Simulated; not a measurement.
# Si2Cr3Cl2O4, PBEsol: a self-consistent calculation at fixed positions

Program: an electronic-structure code (development build), plane waves with its own PAW datasets. The cell is a known structure type with other elements put in, at an estimated volume. It was generated, and needn't be a real material.

## Input

Lengths are in Å, energies in eV and positions fractional. Keys for the starting density, mixing and convergence are left out.

```yaml
crystal:
  lattice:
    - [0.0, 5.12263237, 0.0]
    - [5.12263237, 0.0, 0.0]
    - [2.56131618, 2.56131618, -5.90434429]
  atoms:
    - { symbol: Si, position: [0.362, 0.362, 0.276] }
    - { symbol: Si, position: [0.638, 0.638, 0.724] }
    - { symbol: Cr, position: [0.5, 0.0, 0.0] }
    - { symbol: Cr, position: [0.0, 0.5, 0.0] }
    - { symbol: Cr, position: [0.0, 0.0, 0.0] }
    - { symbol: Cl, position: [0.75, 0.25, 0.5] }
    - { symbol: Cl, position: [0.25, 0.75, 0.5] }
    - { symbol: O, position: [0.25, 0.25, 0.0] }
    - { symbol: O, position: [0.25, 0.75, 0.0] }
    - { symbol: O, position: [0.75, 0.75, 0.0] }
    - { symbol: O, position: [0.75, 0.25, 0.0] }
kpoints:
  mp_grid: { grid: [4, 4, 3], shift: [0.0, 0.0, 0.5] }
magnetization:
  spin_polarized: false
scf:
  occupations: { method: gaussian, width: 0.015 }
  lower_state_search: "off"
hamiltonian:
  pseudopotentials: { kind: paw }
  xc: pbesol
basis:
  ecutwfc: 420
```

## Result

- Free energy: -15650.8897 eV per cell, -1422.8082 eV per atom (its zero depends on the PAW datasets)
- Energy extrapolated to zero smearing: -15650.8886 eV per cell
- Valence electrons: 88
- k-points at the start of the run: 17
- Spin: not polarised

Electrons near each atom are the smooth valence density's integral over a sphere (radii in Å: Si 1.40, Cr 1.40, Cl 1.28, O 0.95). The spheres may overlap, only waves up to 11 Å⁻¹ are summed, and the values aren't ionic charges.

| Atom | Electrons |
|---|---|
| Si 1 | 2.68 |
| Si 2 | 2.68 |
| Cr 3 | 15.16 |
| Cr 4 | 15.16 |
| Cr 5 | 15.23 |
| Cl 6 | 6.12 |
| Cl 7 | 6.12 |
| O 8 | 5.86 |
| O 9 | 5.86 |
| O 10 | 5.86 |
| O 11 | 5.86 |

Long-wave Fourier components of the smooth valence density, as its integral over the cell times exp(-iG·r), in electrons:

| h k l | d, Å | Re | Im |
|---|---|---|---|
| 0 0 1 | 5.904 | 46.6 | 0.00 |
| 0 1 0 | 4.699 | 8.81 | 0.00 |
| 0 1 1 | 4.699 | 8.81 | 0.00 |
| 1 0 0 | 4.699 | 8.81 | 0.00 |
| 1 0 1 | 4.699 | 8.81 | 0.00 |
| 1 -1 0 | 3.622 | -16.1 | 0.00 |
| 1 1 1 | 3.622 | -16.1 | 0.00 |
| 0 1 2 | 3.121 | 11.3 | 0.00 |
| 0 1 -1 | 3.121 | 11.3 | 0.00 |
| 1 0 2 | 3.121 | 11.3 | 0.00 |
| 1 0 -1 | 3.121 | 11.3 | 0.00 |
| 1 1 2 | 3.087 | -2.64 | 0.00 |
| 1 -1 1 | 3.087 | -2.64 | 0.00 |
| 1 -1 -1 | 3.087 | -2.64 | 0.00 |

This state isn't known to be the ground state.
